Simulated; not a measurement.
# Pb2Ti2O6, r2SCAN +U: a self-consistent calculation at fixed positions

Program: an electronic-structure code (development build), plane waves with its own PAW datasets. The cell matches entry 2107532 of the Crystallography Open Database, at 1.036 times its volume per atom.

## Input

Lengths are in Å, energies in eV and positions fractional. Keys for the starting density, mixing and convergence are left out.

```yaml
crystal:
  lattice:
    - [4.01444995, 0.0, 0.0]
    - [0.0, 4.01444995, 0.0]
    - [0.0, 0.0, 8.0288999]
  atoms:
    - { symbol: Pb, position: [0.0, 0.0, 0.0] }
    - { symbol: Pb, position: [0.0, 0.0, 0.5] }
    - { symbol: Ti, position: [0.5, 0.5, 0.25] }
    - { symbol: Ti, position: [0.5, 0.5, 0.75] }
    - { symbol: O, position: [0.0, 0.5, 0.25] }
    - { symbol: O, position: [0.0, 0.5, 0.75] }
    - { symbol: O, position: [0.5, 0.0, 0.25] }
    - { symbol: O, position: [0.5, 0.0, 0.75] }
    - { symbol: O, position: [0.5, 0.5, 0.0] }
    - { symbol: O, position: [0.5, 0.5, 0.5] }
kpoints:
  mp_grid: { grid: [5, 5, 3], shift: [0.0, 0.0, 0.0] }
magnetization:
  spin_polarized: false
scf:
  occupations: { method: cold, width: 0.0209 }
hamiltonian:
  pseudopotentials: { kind: paw }
  xc: r2scan
  hubbard:
    projectors: all-electron-ortho-atomic
    sites: [{ species: Ti, l: d, u_eff: 2.41 }]
basis:
  ecutwfc: 500
```

## Result

- Free energy: -32267.2778 eV per cell, -3226.7278 eV per atom (its zero depends on the PAW datasets)
- Energy extrapolated to zero smearing: -32267.2778 eV per cell
- Valence electrons: 88
- k-points at the start of the run: 12
- Spin: not polarised

Electrons near each atom are the smooth valence density's integral over a sphere (radii in Å: Pb 1.40, Ti 1.40, O 0.95). The spheres may overlap, only waves up to 11 Å⁻¹ are summed, and the values aren't ionic charges.

| Atom | Electrons |
|---|---|
| Pb 1 | 11.74 |
| Pb 2 | 11.74 |
| Ti 3 | 11.47 |
| Ti 4 | 11.47 |
| O 5 | 5.71 |
| O 6 | 5.71 |
| O 7 | 5.71 |
| O 8 | 5.71 |
| O 9 | 5.71 |
| O 10 | 5.71 |

Eigenvalues of the Hubbard occupation matrices (for one spin):

- Ti 3 3d: 0.16 0.16 0.16 0.28 0.28
- Ti 4 3d: 0.16 0.16 0.16 0.28 0.28

Long-wave Fourier components of the smooth valence density, as its integral over the cell times exp(-iG·r), in electrons:

| h k l | d, Å | Re | Im |
|---|---|---|---|
| 0 0 2 | 4.014 | -8.61 | 0.00 |
| 0 1 0 | 4.014 | -8.61 | 0.00 |
| 1 0 0 | 4.014 | -8.61 | 0.00 |
| 0 1 2 | 2.839 | 18.8 | 0.00 |
| 0 1 -2 | 2.839 | 18.8 | 0.00 |
| 1 0 2 | 2.839 | 18.8 | 0.00 |
| 1 0 -2 | 2.839 | 18.8 | 0.00 |
| 1 1 0 | 2.839 | 18.8 | 0.00 |
| 1 -1 0 | 2.839 | 18.8 | 0.00 |
| 1 1 2 | 2.318 | 21.7 | 0.00 |
| 1 1 -2 | 2.318 | 21.7 | 0.00 |
| 1 -1 2 | 2.318 | 21.7 | 0.00 |
| 1 -1 -2 | 2.318 | 21.7 | 0.00 |
| 0 0 4 | 2.007 | 36.6 | 0.00 |

This state isn't known to be the ground state.
